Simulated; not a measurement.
# TlClO4, r2SCAN: a self-consistent calculation at fixed positions

Program: an electronic-structure code (development build), plane waves with its own PAW datasets. The cell is strained, with displaced atoms. It was generated, and needn't be a real material.

## Input

Lengths are in Å, energies in eV and positions fractional. Keys for the starting density, mixing and convergence are left out.

```yaml
crystal:
  lattice:
    - [-0.001461, 3.883681, 3.875785]
    - [3.878448, -0.007934, 3.882258]
    - [3.870098, 3.881804, 0.000416]
  atoms:
    - { symbol: Tl, position: [0.478937, 0.525633, 0.504536] }
    - { symbol: Cl, position: [0.995888, 0.989529, 0.009535] }
    - { symbol: O, position: [0.130569, 0.130933, 0.129904] }
    - { symbol: O, position: [0.621585, 0.121954, 0.129299] }
    - { symbol: O, position: [0.125623, 0.133477, 0.619069] }
    - { symbol: O, position: [0.121464, 0.63031, 0.125754] }
kpoints:
  mp_grid: { grid: [4, 4, 4], shift: [0.5, 0.5, 0.0] }
magnetization:
  spin_polarized: false
scf:
  occupations: { method: fermi_dirac }
  lower_state_search: "off"
hamiltonian:
  pseudopotentials: { kind: paw }
  xc: r2scan
total_charge: 2
basis:
  ecutwfc: 500
```

## Result

- Free energy: -14805.5534 eV per cell, -2467.5922 eV per atom (its zero depends on the PAW datasets)
- Energy extrapolated to zero smearing: -14805.4164 eV per cell
- Valence electrons: 42
- k-points at the start of the run: 32
- Spin: not polarised

Electrons near each atom are the smooth valence density's integral over a sphere (radii in Å: Tl 1.40, Cl 1.28, O 0.95). The spheres may overlap, only waves up to 11 Å⁻¹ are summed, and the values aren't ionic charges.

| Atom | Electrons |
|---|---|
| Tl 1 | 10.65 |
| Cl 2 | 7.19 |
| O 3 | 5.27 |
| O 4 | 5.38 |
| O 5 | 5.30 |
| O 6 | 5.47 |

Long-wave Fourier components of the smooth valence density, as its integral over the cell times exp(-iG·r), in electrons:

| h k l | d, Å | Re | Im |
|---|---|---|---|
| 0 1 0 | 4.489 | 2.56 | -5.52 |
| 1 0 0 | 4.479 | 2.53 | -8.42 |
| 1 1 1 | 4.477 | 2.36 | 8.19 |
| 0 0 1 | 4.476 | 2.25 | -7.57 |
| 1 0 1 | 3.887 | 12.1 | 0.74 |
| 1 1 0 | 3.879 | 11.7 | 0.18 |
| 0 1 1 | 3.875 | 12.2 | -1.53 |
| 0 1 -1 | 2.748 | 8.61 | 0.15 |
| 1 -1 0 | 2.748 | 8.37 | 1.68 |
| 1 2 1 | 2.744 | 8.54 | -0.49 |
| 2 1 1 | 2.743 | 8.74 | 0.97 |
| 1 1 2 | 2.741 | 8.77 | -0.28 |
| 1 0 -1 | 2.739 | 8.61 | 1.29 |
| 1 -1 1 | 2.346 | -8.35 | 3.17 |

This state isn't known to be the ground state.
